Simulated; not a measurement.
# CrB4, HSE06: a self-consistent calculation at fixed positions

Program: an electronic-structure code (development build), plane waves with its own PAW datasets. The cell is strained, with displaced atoms. It was generated, and needn't be a real material.

## Input

Lengths are in Å, energies in eV and positions fractional. Keys for the starting density, mixing and convergence are left out.

```yaml
crystal:
  lattice:
    - [-0.010185, 0.012098, 2.904171]
    - [2.406411, -2.784066, 1.432095]
    - [2.417479, 2.784832, -1.448955]
  atoms:
    - { symbol: Cr, position: [0.998058, 0.99614, 0.995956], spin: 3.0 }
    - { symbol: B, position: [0.348878, 0.830716, 0.514175] }
    - { symbol: B, position: [0.670094, 0.163872, 0.488819] }
    - { symbol: B, position: [0.660525, 0.518446, 0.82356] }
    - { symbol: B, position: [0.354006, 0.485191, 0.180151] }
kpoints:
  mp_grid: { grid: [4, 3, 3], shift: [0, 0, 0] }
magnetization:
  spin_polarized: true
scf:
  occupations: { method: gaussian, width: 0.0271 }
hamiltonian:
  pseudopotentials: { kind: paw }
  xc: hse06
basis:
  ecutwfc: 420
```

## Result

The hybrid ran on the mesh above. Its free energy and density were then corrected to a 7×5×5 mesh, by adding the change that a PBE run showed between the two meshes.

- Free energy: -4000.4978 eV per cell, -800.0996 eV per atom (its zero depends on the PAW datasets)
- Valence electrons: 26
- k-points at the start of the run: 19
- Spin: collinear, with every site's spin moment under 0.01 μB

Electrons near each atom are the smooth valence density's integral over a sphere (radii in Å: Cr 1.40, B 1.15). The spheres may overlap, only waves up to 11 Å⁻¹ are summed, and the values aren't ionic charges.

| Atom | Electrons |
|---|---|
| Cr 1 | 14.37 |
| B 2 | 3.41 |
| B 3 | 3.36 |
| B 4 | 3.31 |
| B 5 | 3.30 |

Long-wave Fourier components of the smooth valence density, as its integral over the cell times exp(-iG·r), in electrons:

| h k l | d, Å | Re | Im |
|---|---|---|---|
| 0 0 1 | 3.650 | 8.55 | 0.29 |
| 0 1 0 | 3.649 | 8.81 | 0.34 |
| 0 1 -1 | 2.790 | 6.99 | -0.05 |
| 1 0 0 | 2.585 | 6.10 | 0.23 |
| 1 1 -1 | 2.567 | 6.07 | 0.20 |
| 1 0 -1 | 2.496 | 10.1 | -0.18 |
| 1 1 0 | 2.480 | 10.0 | 0.20 |
| 0 1 1 | 2.412 | 5.95 | 0.41 |
| 1 -1 0 | 1.867 | 5.67 | -0.01 |
| 1 0 1 | 1.861 | 5.63 | 0.24 |
| 1 1 -2 | 1.854 | 5.61 | -0.07 |
| 1 2 -1 | 1.847 | 5.59 | 0.18 |
| 0 0 2 | 1.825 | 5.88 | 0.29 |
| 0 2 0 | 1.824 | 5.91 | 0.24 |

This state isn't known to be the ground state.
